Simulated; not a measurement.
# Zn15Se16, r2SCAN: a self-consistent calculation at fixed positions

Program: an electronic-structure code (development build), plane waves with its own PAW datasets. The cell is a crystal's, with a point defect. It was generated, and needn't be a real material.

## Input

Lengths are in Å, energies in eV and positions fractional. Keys for the starting density, mixing and convergence are left out.

```yaml
crystal:
  lattice:
    - [-5.61995198, 5.61995198, 5.61995198]
    - [5.61995198, -5.61995198, 5.61995198]
    - [5.61995198, 5.61995198, -5.61995198]
  atoms:
    - { symbol: Zn, position: [0.0, 0.25, 0.75] }
    - { symbol: Zn, position: [0.0, 0.5, 0.5] }
    - { symbol: Zn, position: [0.0, 0.75, 0.25] }
    - { symbol: Zn, position: [0.25, 0.0, 0.75] }
    - { symbol: Zn, position: [0.25, 0.25, 0.5] }
    - { symbol: Zn, position: [0.25, 0.5, 0.25] }
    - { symbol: Zn, position: [0.25, 0.75, 0.0] }
    - { symbol: Zn, position: [0.5, 0.0, 0.5] }
    - { symbol: Zn, position: [0.5, 0.25, 0.25] }
    - { symbol: Zn, position: [0.5, 0.5, 0.0] }
    - { symbol: Zn, position: [0.5, 0.75, 0.75] }
    - { symbol: Zn, position: [0.75, 0.0, 0.25] }
    - { symbol: Zn, position: [0.75, 0.25, 0.0] }
    - { symbol: Zn, position: [0.75, 0.5, 0.75] }
    - { symbol: Zn, position: [0.75, 0.75, 0.5] }
    - { symbol: Se, position: [0.25, 0.25, 0.25], spin: 0.5 }
    - { symbol: Se, position: [0.25, 0.5, 0.0] }
    - { symbol: Se, position: [0.25, 0.75, 0.75] }
    - { symbol: Se, position: [0.25, 0.0, 0.5] }
    - { symbol: Se, position: [0.5, 0.25, 0.0] }
    - { symbol: Se, position: [0.5, 0.5, 0.75] }
    - { symbol: Se, position: [0.5, 0.75, 0.5] }
    - { symbol: Se, position: [0.5, 0.0, 0.25] }
    - { symbol: Se, position: [0.75, 0.25, 0.75] }
    - { symbol: Se, position: [0.75, 0.5, 0.5] }
    - { symbol: Se, position: [0.75, 0.75, 0.25] }
    - { symbol: Se, position: [0.75, 0.0, 0.0], spin: 0.5 }
    - { symbol: Se, position: [0.0, 0.25, 0.5] }
    - { symbol: Se, position: [0.0, 0.5, 0.25] }
    - { symbol: Se, position: [0.0, 0.75, 0.0], spin: 0.5 }
    - { symbol: Se, position: [0.0, 0.0, 0.75], spin: 0.5 }
kpoints:
  mp_grid: { grid: [3, 3, 3], shift: [0.0, 0.0, 0.0] }
magnetization:
  spin_polarized: true
scf:
  occupations: { method: fermi_dirac }
hamiltonian:
  pseudopotentials: { kind: paw }
  xc: r2scan
basis:
  ecutwfc: 500
```

## Result

- Free energy: -137558.6095 eV per cell, -4437.3745 eV per atom (its zero depends on the PAW datasets)
- Energy extrapolated to zero smearing: -137558.4649 eV per cell
- Valence electrons: 436
- k-points at the start of the run: 4
- Spin: collinear, with every site's spin moment under 0.01 μB

Electrons near each atom are the smooth valence density's integral over a sphere (radii in Å: Zn 1.40, Se 1.40). The spheres may overlap, only waves up to 11 Å⁻¹ are summed, and the values aren't ionic charges.

| Atom | Electrons |
|---|---|
| Zn 1 | 11.33 |
| Zn 2 | 11.34 |
| Zn 3 | 11.33 |
| Zn 4 | 11.33 |
| Zn 5 | 11.33 |
| Zn 6 | 11.33 |
| Zn 7 | 11.33 |
| Zn 8 | 11.34 |
| Zn 9 | 11.33 |
| Zn 10 | 11.34 |
| Zn 11 | 11.33 |
| Zn 12 | 11.33 |
| Zn 13 | 11.33 |
| Zn 14 | 11.33 |
| Zn 15 | 11.33 |
| Se 16 | 15.04 |
| Se 17 | 15.18 |
| Se 18 | 15.18 |
| Se 19 | 15.18 |
| Se 20 | 15.18 |
| Se 21 | 15.18 |
| Se 22 | 15.18 |
| Se 23 | 15.18 |
| Se 24 | 15.18 |
| Se 25 | 15.18 |
| Se 26 | 15.18 |
| Se 27 | 15.04 |
| Se 28 | 15.18 |
| Se 29 | 15.18 |
| Se 30 | 15.04 |
| Se 31 | 15.04 |

Long-wave Fourier components of the smooth valence density, as its integral over the cell times exp(-iG·r), in electrons:

| h k l | d, Å | Re | Im |
|---|---|---|---|
| 0 0 1 | 7.948 | -11.1 | 0.00 |
| 0 1 0 | 7.948 | -11.1 | 0.00 |
| 0 1 -1 | 7.948 | -11.1 | 0.00 |
| 1 0 0 | 7.948 | -11.1 | 0.00 |
| 1 0 -1 | 7.948 | -11.1 | 0.00 |
| 1 -1 0 | 7.948 | -11.1 | 0.00 |
| 1 1 -1 | 5.620 | -10.6 | 0.00 |
| 1 -1 1 | 5.620 | -10.6 | 0.00 |
| 1 -1 -1 | 5.620 | -10.6 | 0.00 |
| 0 1 1 | 4.589 | -9.96 | 0.07 |
| 0 1 -2 | 4.589 | -9.96 | 0.07 |
| 0 2 -1 | 4.589 | -9.96 | -0.07 |
| 1 0 1 | 4.589 | -9.96 | 0.07 |
| 1 0 -2 | 4.589 | -9.96 | 0.07 |

This state isn't known to be the ground state.
